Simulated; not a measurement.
# O8H4In4, r2SCAN: a self-consistent calculation at fixed positions

Program: an electronic-structure code (development build), plane waves with its own PAW datasets. The cell is a known structure type with other elements put in, at an estimated volume, with no exact symmetry. It was generated, and needn't be a real material.

## Input

Lengths are in Å, energies in eV and positions fractional. Keys for the starting density, mixing and convergence are left out.

```yaml
crystal:
  lattice:
    - [4.85310911, 0.00035146, -0.05351796]
    - [0.000762, 10.62379269, -0.03181359]
    - [-0.03514895, -0.00964961, 3.12912046]
  atoms:
    - { symbol: O, position: [0.701972, 0.191839, 0.262799] }
    - { symbol: O, position: [0.277832, 0.802992, 0.759649] }
    - { symbol: O, position: [0.224837, 0.314969, 0.754894] }
    - { symbol: O, position: [0.799071, 0.69793, 0.255705] }
    - { symbol: H, position: [0.415168, 0.085657, 0.251912] }
    - { symbol: H, position: [0.603357, 0.913574, 0.757648] }
    - { symbol: H, position: [0.91219, 0.417563, 0.741604] }
    - { symbol: H, position: [0.107747, 0.58275, 0.259223] }
    - { symbol: In, position: [0.033283, 0.853755, 0.269157] }
    - { symbol: In, position: [0.960866, 0.150762, 0.74655] }
    - { symbol: In, position: [0.564914, 0.641109, 0.754917] }
    - { symbol: In, position: [0.439363, 0.357458, 0.25598] }
    - { symbol: O, position: [0.190502, 0.04664, 0.25289] }
    - { symbol: O, position: [0.819526, 0.945114, 0.743605] }
    - { symbol: O, position: [0.704092, 0.444991, 0.733651] }
    - { symbol: O, position: [0.284703, 0.554922, 0.208871] }
kpoints:
  mp_grid: { grid: [4, 2, 6], shift: [0.5, 0.5, 0.0] }
magnetization:
  spin_polarized: false
scf:
  occupations: { method: fermi_dirac }
  lower_state_search: "off"
hamiltonian:
  pseudopotentials: { kind: paw }
  xc: r2scan
basis:
  ecutwfc: 500
```

## Result

- Free energy: -27061.4982 eV per cell, -1691.3436 eV per atom (its zero depends on the PAW datasets)
- Energy extrapolated to zero smearing: -27061.4982 eV per cell
- Valence electrons: 104
- k-points at the start of the run: 24
- Spin: not polarised

Electrons near each atom are the smooth valence density's integral over a sphere (radii in Å: O 0.95, H 0.66, In 1.40). The spheres may overlap, only waves up to 11 Å⁻¹ are summed, and the values aren't ionic charges.

| Atom | Electrons |
|---|---|
| O 1 | 5.76 |
| O 2 | 5.77 |
| O 3 | 5.87 |
| O 4 | 5.83 |
| H 5 | 0.67 |
| H 6 | 0.76 |
| H 7 | 0.85 |
| H 8 | 1.17 |
| In 9 | 12.04 |
| In 10 | 11.73 |
| In 11 | 11.75 |
| In 12 | 12.03 |
| O 13 | 5.78 |
| O 14 | 5.86 |
| O 15 | 5.86 |
| O 16 | 5.95 |

Long-wave Fourier components of the smooth valence density, as the integral over the cell of the density times exp(-iG·r), in electrons:

| h k l | d, Å | Re | Im |
|---|---|---|---|
| 0 1 0 | 10.624 | -0.91 | 0.32 |
| 0 2 0 | 5.312 | -8.39 | 1.01 |
| 1 0 0 | 4.852 | 2.51 | -0.04 |
| 1 1 0 | 4.414 | 23.5 | 2.30 |
| 1 -1 0 | 4.414 | 26.9 | -1.20 |
| 1 2 0 | 3.583 | 9.94 | -0.30 |
| 1 -2 0 | 3.582 | -10.4 | -1.14 |
| 0 3 0 | 3.541 | -0.08 | -0.17 |
| 0 0 1 | 3.128 | -0.86 | 0.18 |
| 0 1 -1 | 3.006 | -1.99 | 1.49 |
| 0 1 1 | 2.996 | -1.01 | -0.17 |
| 1 3 0 | 2.861 | -19.6 | -0.95 |
| 1 -3 0 | 2.860 | -17.4 | -1.74 |
| 0 2 -1 | 2.703 | -2.96 | -1.36 |

This state isn't known to be the ground state.
